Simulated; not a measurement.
# Tb2V2O8, PBE +U: a self-consistent calculation at fixed positions

Program: an electronic-structure code (development build), plane waves with its own PAW datasets. The cell matches entry 1521406 of the Crystallography Open Database, at 1.039 times its volume per atom.

## Input

Lengths are in Å, energies in eV and positions fractional. Keys for the starting density, mixing and convergence are left out.

```yaml
crystal:
  lattice:
    - [0.0, 5.07881416, 3.19819952]
    - [5.18516085, 0.0, 3.19819952]
    - [5.18516085, 5.07881416, 0.0]
  atoms:
    - { symbol: Tb, position: [0.625, 0.625, 0.625], spin: 6.0 }
    - { symbol: Tb, position: [0.375, 0.375, 0.375], spin: -6.0 }
    - { symbol: V, position: [0.125, 0.125, 0.125], spin: 2.0 }
    - { symbol: V, position: [0.875, 0.875, 0.875], spin: -2.0 }
    - { symbol: O, position: [0.7663, 0.1349, 0.2975] }
    - { symbol: O, position: [0.1349, 0.7663, 0.3013] }
    - { symbol: O, position: [0.3013, 0.2975, 0.1349] }
    - { symbol: O, position: [0.2975, 0.3013, 0.7663] }
    - { symbol: O, position: [0.2337, 0.8651, 0.7025] }
    - { symbol: O, position: [0.8651, 0.2337, 0.6987] }
    - { symbol: O, position: [0.6987, 0.7025, 0.8651] }
    - { symbol: O, position: [0.7025, 0.6987, 0.2337] }
  symmetry: { detect: false, time_reversal: true }
kpoints:
  mp_grid: { grid: [4, 4, 4], shift: [0.5, 0.0, 0.5] }
magnetization:
  spin_polarized: true
scf:
  occupations: { method: fermi_dirac }
  lower_state_search: "off"
hamiltonian:
  pseudopotentials: { kind: paw }
  xc: pbe
  hubbard:
    projectors: all-electron-ortho-atomic
    sites:
      - { species: Tb, l: f, u: 5.21, j: 0.87 }
      - { species: V, l: d, u: 1.81, j: 0.96 }
basis:
  ecutwfc: 420
```

## Result

- Free energy: -30265.5685 eV per cell, -2522.1307 eV per atom (its zero depends on the PAW datasets)
- Energy extrapolated to zero smearing: -30265.5685 eV per cell
- Valence electrons: 112
- k-points at the start of the run: 32
- Spin: collinear
- Total spin moment of the cell: about 0.0 μB

Electrons near each atom are the smooth valence density's integral over a sphere (radii in Å: Tb 1.40, V 1.40, O 0.95). The spheres may overlap, only waves up to 11 Å⁻¹ are summed, and the values aren't ionic charges. The spin moments are the program's own, from other spheres that don't overlap.

| Atom | Electrons | Spin moment, μB |
|---|---|---|
| Tb 1 | 16.67 | 5.90 |
| Tb 2 | 16.67 | -5.90 |
| V 3 | 14.41 | -0.01 |
| V 4 | 14.41 | 0.01 |
| O 5 | 5.71 | 0.00 |
| O 6 | 5.71 | 0.00 |
| O 7 | 5.71 | 0.00 |
| O 8 | 5.71 | 0.00 |
| O 9 | 5.71 | 0.00 |
| O 10 | 5.71 | 0.00 |
| O 11 | 5.71 | 0.00 |
| O 12 | 5.71 | 0.00 |

Long-wave Fourier components of the smooth valence density, as its integral over the cell times exp(-iG·r), in electrons:

| h k l | d, Å | Re | Im |
|---|---|---|---|
| 0 0 1 | 4.798 | -4.74 | 0.00 |
| 0 1 0 | 4.798 | -4.74 | 0.00 |
| 1 0 0 | 4.798 | -4.74 | 0.00 |
| 1 1 1 | 4.798 | 4.74 | 0.00 |
| 1 1 2 | 3.628 | -50.7 | 0.00 |
| 1 -1 0 | 3.628 | 50.7 | 0.00 |
| 0 2 1 | 2.913 | -6.12 | 0.00 |
| 1 2 2 | 2.913 | -6.12 | 0.00 |
| 0 1 2 | 2.913 | -6.12 | 0.00 |
| 1 -1 -1 | 2.913 | 6.12 | 0.00 |
| 1 0 2 | 2.875 | -5.44 | 0.00 |
| 1 -1 1 | 2.875 | 5.44 | 0.00 |
| 2 0 1 | 2.875 | -5.44 | 0.00 |
| 2 1 2 | 2.875 | -5.44 | 0.00 |

This state isn't known to be the ground state. An open f shell has many self-consistent states, and a run often ends in a higher one.
